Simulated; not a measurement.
# Ir2Ni2, PBE: a self-consistent calculation at fixed positions

Program: an electronic-structure code (development build), plane waves with its own PAW datasets. The cell is a known structure type with other elements put in, at an estimated volume, with no exact symmetry. It was generated, and needn't be a real material.

## Input

Lengths are in Å, energies in eV and positions fractional. Keys for the starting density, mixing and convergence are left out.

```yaml
crystal:
  lattice:
    - [3.09537, 0.049313, 0.026698]
    - [0.098626, 6.056252, 0.155518]
    - [0.026698, 0.077759, 2.87112]
  atoms:
    - { symbol: Ir, position: [0.510844, 0.248402, 0.487129] }
    - { symbol: Ni, position: [0.024635, 0.496879, 0.017634], spin: 1.86, spin_axis: [0.0, 0.0, 1.0] }
    - { symbol: Ir, position: [0.510844, 0.748402, 0.487129] }
    - { symbol: Ni, position: [0.024635, 0.996879, 0.017634], spin: 1.86, spin_axis: [0.86603, 0.0, -0.5] }
kpoints:
  mp_grid: { grid: [6, 3, 6], shift: [0.5, 0.0, 0.5] }
magnetization:
  noncollinear: true
  spin_orbit: false
scf:
  occupations: { method: cold, width: 0.0663 }
hamiltonian:
  pseudopotentials: { kind: paw }
  xc: pbe
basis:
  ecutwfc: 420
```

## Result

The moments were held by a constraint that the input above leaves out: spin_locking {"lock_directions": true}.

- Free energy: -35549.2238 eV per cell, -8887.3059 eV per atom (its zero depends on the PAW datasets)
- Energy extrapolated to zero smearing: -35549.2236 eV per cell
- Valence electrons: 70
- k-points at the start of the run: 54
- Spin: spinor wavefunctions, with every site's spin moment under 0.01 μB

Electrons near each atom are the smooth valence density's integral over a sphere (radii in Å: Ir 1.40, Ni 1.38). The spheres may overlap, only waves up to 11 Å⁻¹ are summed, and the values aren't ionic charges.

| Atom | Electrons |
|---|---|
| Ir 1 | 15.95 |
| Ni 2 | 17.92 |
| Ir 3 | 15.95 |
| Ni 4 | 17.92 |

Long-wave Fourier components of the smooth valence density, as its integral over the cell times exp(-iG·r), in electrons:

| h k l | d, Å | Re | Im |
|---|---|---|---|
| 1 0 0 | 3.094 | 6.92 | -2.88 |
| 0 2 0 | 3.024 | 7.33 | 0.67 |
| 0 0 1 | 2.868 | 7.58 | -4.49 |
| 1 2 0 | 2.197 | 35.6 | -3.23 |
| 0 2 1 | 2.137 | 34.6 | -0.30 |
| 1 -2 0 | 2.129 | 34.0 | -5.34 |
| 1 0 1 | 2.121 | 33.6 | -5.59 |
| 1 0 -1 | 2.086 | 33.6 | -2.75 |
| 0 2 -1 | 2.029 | 32.4 | 2.46 |
| 1 2 1 | 1.788 | 9.35 | -4.55 |
| 1 -2 -1 | 1.731 | 9.92 | -0.11 |
| 1 2 -1 | 1.704 | 9.95 | 0.97 |
| 1 -2 1 | 1.689 | 9.06 | -5.28 |
| 2 0 0 | 1.547 | 21.8 | -5.81 |
